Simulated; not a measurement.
# HSe2Na, PBE: a self-consistent calculation at fixed positions

Program: an electronic-structure code (development build), plane waves with its own PAW datasets. The cell is a known structure type with other elements put in, then strained and with its atoms displaced. It was generated, and needn't be a real material.

## Input

Lengths are in Å, energies in eV and positions fractional. Keys for the starting density, mixing and convergence are left out.

```yaml
crystal:
  lattice:
    - [2.129586, 3.681276, -0.041996]
    - [-1.993831, 3.602898, -0.076296]
    - [1.0e-06, -2.518159, 5.450623]
  atoms:
    - { symbol: H, position: [0.495593, 0.482465, 0.490157] }
    - { symbol: Se, position: [0.413234, 0.404962, 0.214452] }
    - { symbol: Se, position: [0.557995, 0.584629, 0.725932] }
    - { symbol: Na, position: [0.029067, 0.035865, 0.024368] }
kpoints:
  mp_grid: { grid: [5, 5, 4], shift: [0.5, 0.5, 0.0] }
magnetization:
  spin_polarized: false
scf:
  occupations: { method: fermi_dirac }
  lower_state_search: "off"
hamiltonian:
  pseudopotentials: { kind: paw }
  xc: pbe
basis:
  ecutwfc: 420
```

## Result

- Free energy: -12438.2703 eV per cell, -3109.5676 eV per atom (its zero depends on the PAW datasets)
- Energy extrapolated to zero smearing: -12438.2315 eV per cell
- Valence electrons: 42
- k-points at the start of the run: 51
- Spin: not polarised

Electrons near each atom are the smooth valence density's integral over a sphere (radii in Å: H 0.66, Se 1.40, Na 1.40). The spheres may overlap, only waves up to 11 Å⁻¹ are summed, and the values aren't ionic charges.

| Atom | Electrons |
|---|---|
| H 1 | 1.03 |
| Se 2 | 15.11 |
| Se 3 | 15.26 |
| Na 4 | 8.55 |

Long-wave Fourier components of the smooth valence density, as its integral over the cell times exp(-iG·r), in electrons:

| h k l | d, Å | Re | Im |
|---|---|---|---|
| 0 0 1 | 5.408 | 8.02 | -1.07 |
| 1 1 -1 | 3.576 | -13.7 | -0.57 |
| 1 0 0 | 3.556 | -15.1 | -3.25 |
| 0 1 0 | 3.426 | -13.6 | -2.29 |
| 1 0 -1 | 3.327 | 16.9 | -1.15 |
| 1 1 0 | 3.279 | 18.9 | -1.16 |
| 0 1 -1 | 3.273 | 18.9 | -2.24 |
| 1 1 -2 | 2.755 | -4.63 | 2.33 |
| 1 0 1 | 2.710 | -2.58 | -4.67 |
| 0 0 2 | 2.704 | -12.5 | -9.38 |
| 0 1 1 | 2.622 | -4.52 | -4.67 |
| 0 1 -2 | 2.427 | 21.0 | -5.02 |
| 1 0 -2 | 2.425 | 22.1 | -4.05 |
| 1 1 1 | 2.383 | 19.8 | 1.61 |

This state isn't known to be the ground state.
